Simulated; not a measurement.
# BaMg2Li2Si2, PBEsol: a self-consistent calculation at fixed positions

Program: an electronic-structure code (development build), plane waves with its own PAW datasets. The cell is strained, with displaced atoms. It was generated, and needn't be a real material.

## Input

Lengths are in Å, energies in eV and positions fractional. Keys for the starting density, mixing and convergence are left out.

```yaml
crystal:
  lattice:
    - [2.346556, 3.980722, -0.022988]
    - [-2.435018, 4.031795, -0.018039]
    - [-2.414917, 1.316021, 8.465318]
  atoms:
    - { symbol: Ba, position: [0.980312, 0.991969, 0.998023] }
    - { symbol: Mg, position: [0.832755, 0.282787, 0.598413] }
    - { symbol: Mg, position: [0.13844, 0.699644, 0.413775] }
    - { symbol: Li, position: [0.398191, 0.164051, 0.280816] }
    - { symbol: Li, position: [0.557007, 0.879858, 0.717578] }
    - { symbol: Si, position: [0.745032, 0.486857, 0.272953] }
    - { symbol: Si, position: [0.229866, 0.532268, 0.73225] }
kpoints:
  mp_grid: { grid: [5, 5, 2], shift: [0.0, 0.5, 0.0] }
magnetization:
  spin_polarized: false
scf:
  occupations: { method: fermi_dirac, width: 0.1093 }
  lower_state_search: "off"
hamiltonian:
  pseudopotentials: { kind: paw }
  xc: pbesol
basis:
  ecutwfc: 420
```

## Result

- Free energy: -11337.7540 eV per cell, -1619.6791 eV per atom (its zero depends on the PAW datasets)
- Energy extrapolated to zero smearing: -11337.7342 eV per cell
- Valence electrons: 44
- k-points at the start of the run: 26
- Spin: not polarised

Electrons near each atom are the smooth valence density's integral over a sphere (radii in Å: Ba 1.40, Mg 1.40, Li 1.40, Si 1.40). The spheres may overlap, only waves up to 11 Å⁻¹ are summed, and the values aren't ionic charges.

| Atom | Electrons |
|---|---|
| Ba 1 | 7.36 |
| Mg 2 | 8.93 |
| Mg 3 | 8.93 |
| Li 4 | 2.71 |
| Li 5 | 2.71 |
| Si 6 | 3.13 |
| Si 7 | 3.15 |

Long-wave Fourier components of the smooth valence density, as its integral over the cell times exp(-iG·r), in electrons:

| h k l | d, Å | Re | Im |
|---|---|---|---|
| 0 0 1 | 8.469 | -9.19 | 0.71 |
| 0 0 2 | 4.235 | 3.47 | -0.25 |
| 0 1 1 | 4.089 | 13.4 | 1.04 |
| 1 0 0 | 4.011 | 10.7 | 0.95 |
| 1 1 0 | 3.963 | 11.6 | 2.37 |
| 0 1 0 | 3.945 | -0.37 | -0.10 |
| 1 0 -1 | 3.881 | 3.24 | 0.49 |
| 1 1 1 | 3.809 | 1.49 | 0.73 |
| 0 1 2 | 3.466 | -8.49 | 0.48 |
| 1 0 1 | 3.413 | -7.79 | -0.14 |
| 1 1 -1 | 3.404 | -7.67 | -1.85 |
| 0 1 -1 | 3.217 | 2.43 | -0.66 |
| 1 0 -2 | 3.186 | -0.83 | -0.51 |
| 1 1 2 | 3.130 | 0.26 | 0.30 |

This state isn't known to be the ground state.
